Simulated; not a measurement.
# Co2AlSn2, a composed functional: a self-consistent calculation at fixed positions

Program: an electronic-structure code (development build), plane waves with its own PAW datasets. The cell is a known structure type with other elements put in, then strained and with its atoms displaced. It was generated, and needn't be a real material.

## Input

Lengths are in Å, energies in eV and positions fractional. Keys for the starting density, mixing and convergence are left out.

```yaml
crystal:
  lattice:
    - [-2.017618, 2.67136, 4.134589]
    - [4.025182, -0.011129, 0.002345]
    - [2.002684, 2.683363, -4.149504]
  atoms:
    - { symbol: Co, position: [0.777188, 0.443844, 0.748716] }
    - { symbol: Co, position: [0.295791, 0.546421, 0.251142] }
    - { symbol: Al, position: [0.985217, 0.959297, 0.994326] }
    - { symbol: Sn, position: [0.341556, 0.822304, 0.693111] }
    - { symbol: Sn, position: [0.72767, 0.199999, 0.272141] }
kpoints:
  mp_grid: { grid: [2, 3, 2], shift: [0, 0, 0] }
magnetization:
  spin_polarized: false
scf:
  occupations: { method: fermi_dirac, width: 0.0142 }
hamiltonian:
  pseudopotentials: { kind: paw }
  xc: { exchange: pbe, correlation: pbe, exx: { coeff: 0.268 } }
basis:
  ecutwfc: 420
```

## Result

The hybrid ran on the mesh above. Its free energy and density were then corrected to a 4×5×4 mesh, by adding the change that a PBE run showed between the two meshes.

- Free energy: -22840.4316 eV per cell, -4568.0863 eV per atom (its zero depends on the PAW datasets)
- Valence electrons: 65
- k-points at the start of the run: 8
- Spin: not polarised

Electrons near each atom are the smooth valence density's integral over a sphere (radii in Å: Co 1.39, Al 1.40, Sn 1.40). The spheres may overlap, only waves up to 11 Å⁻¹ are summed, and the values aren't ionic charges.

| Atom | Electrons |
|---|---|
| Co 1 | 16.82 |
| Co 2 | 16.68 |
| Al 3 | 2.30 |
| Sn 4 | 12.16 |
| Sn 5 | 12.16 |

Long-wave Fourier components of the smooth valence density, as its integral over the cell times exp(-iG·r), in electrons:

| h k l | d, Å | Re | Im |
|---|---|---|---|
| 0 0 1 | 4.509 | -3.97 | -0.50 |
| 1 0 0 | 4.486 | -7.53 | 2.13 |
| 1 0 -1 | 4.143 | 13.6 | -1.14 |
| 0 1 0 | 3.622 | -18.3 | -1.08 |
| 1 -1 -1 | 3.619 | -20.8 | 5.60 |
| 1 -1 0 | 3.226 | -23.2 | 4.22 |
| 0 1 1 | 3.209 | -7.83 | -0.23 |
| 1 0 1 | 2.677 | -8.45 | 3.89 |
| 0 1 -1 | 2.551 | 3.92 | -2.19 |
| 2 -1 -1 | 2.540 | 6.09 | -3.00 |
| 1 -1 -2 | 2.540 | 17.8 | -6.09 |
| 1 1 0 | 2.534 | 18.3 | -4.51 |
| 1 0 -2 | 2.460 | 10.4 | -4.52 |
| 2 0 -1 | 2.449 | 7.35 | -4.56 |

This state isn't known to be the ground state.
